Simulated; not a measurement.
# In2Pt2Ba, PBE: a self-consistent calculation at fixed positions

Program: an electronic-structure code (development build), plane waves with its own PAW datasets. The cell is a known structure type with other elements put in, then strained and with its atoms displaced. It was generated, and needn't be a real material.

## Input

Lengths are in Å, energies in eV and positions fractional. Keys for the starting density, mixing and convergence are left out.

```yaml
crystal:
  lattice:
    - [-0.041732, 4.524325, 0.047247]
    - [4.763578, -0.041732, -0.095124]
    - [2.471936, 2.186158, -5.684068]
  atoms:
    - { symbol: In, position: [0.485868, 0.369634, 0.222923] }
    - { symbol: In, position: [0.656958, 0.572087, 0.779884] }
    - { symbol: Pt, position: [0.646924, 0.156101, 0.560221] }
    - { symbol: Pt, position: [0.299812, 0.796839, 0.471649] }
    - { symbol: Ba, position: [0.983626, 0.055433, 0.007265] }
kpoints:
  mp_grid: { grid: [4, 4, 3], shift: [0.5, 0.5, 0.5] }
magnetization:
  spin_polarized: false
scf:
  occupations: { method: fermi_dirac }
  lower_state_search: "off"
hamiltonian:
  pseudopotentials: { kind: paw }
  xc: pbe
basis:
  ecutwfc: 420
```

## Result

- Free energy: -42191.3646 eV per cell, -8438.2729 eV per atom (its zero depends on the PAW datasets)
- Energy extrapolated to zero smearing: -42191.3108 eV per cell
- Valence electrons: 72
- k-points at the start of the run: 24
- Spin: not polarised

Electrons near each atom are the smooth valence density's integral over a sphere (radii in Å: In 1.40, Pt 1.40, Ba 1.40). The spheres may overlap, only waves up to 11 Å⁻¹ are summed, and the values aren't ionic charges.

| Atom | Electrons |
|---|---|
| In 1 | 11.89 |
| In 2 | 11.74 |
| Pt 3 | 17.05 |
| Pt 4 | 16.95 |
| Ba 5 | 7.45 |

Long-wave Fourier components of the smooth valence density, as its integral over the cell times exp(-iG·r), in electrons:

| h k l | d, Å | Re | Im |
|---|---|---|---|
| 0 0 1 | 5.656 | -18.8 | 2.64 |
| 0 1 1 | 4.450 | -13.3 | -4.96 |
| 0 1 0 | 4.327 | 1.88 | -3.05 |
| 1 0 0 | 4.229 | -22.0 | 5.62 |
| 1 0 1 | 4.172 | -0.32 | 6.24 |
| 1 -1 0 | 3.308 | -6.88 | -8.41 |
| 1 1 1 | 3.251 | 0.74 | -9.38 |
| 0 1 2 | 3.014 | 8.67 | -0.02 |
| 1 0 -1 | 2.925 | 21.8 | 2.19 |
| 1 -1 -1 | 2.909 | 25.9 | 1.50 |
| 0 1 -1 | 2.901 | -4.22 | -3.13 |
| 1 0 2 | 2.869 | 12.7 | -4.05 |
| 1 1 2 | 2.834 | 21.4 | 1.36 |
| 0 0 2 | 2.828 | 6.66 | -3.44 |

This state isn't known to be the ground state.
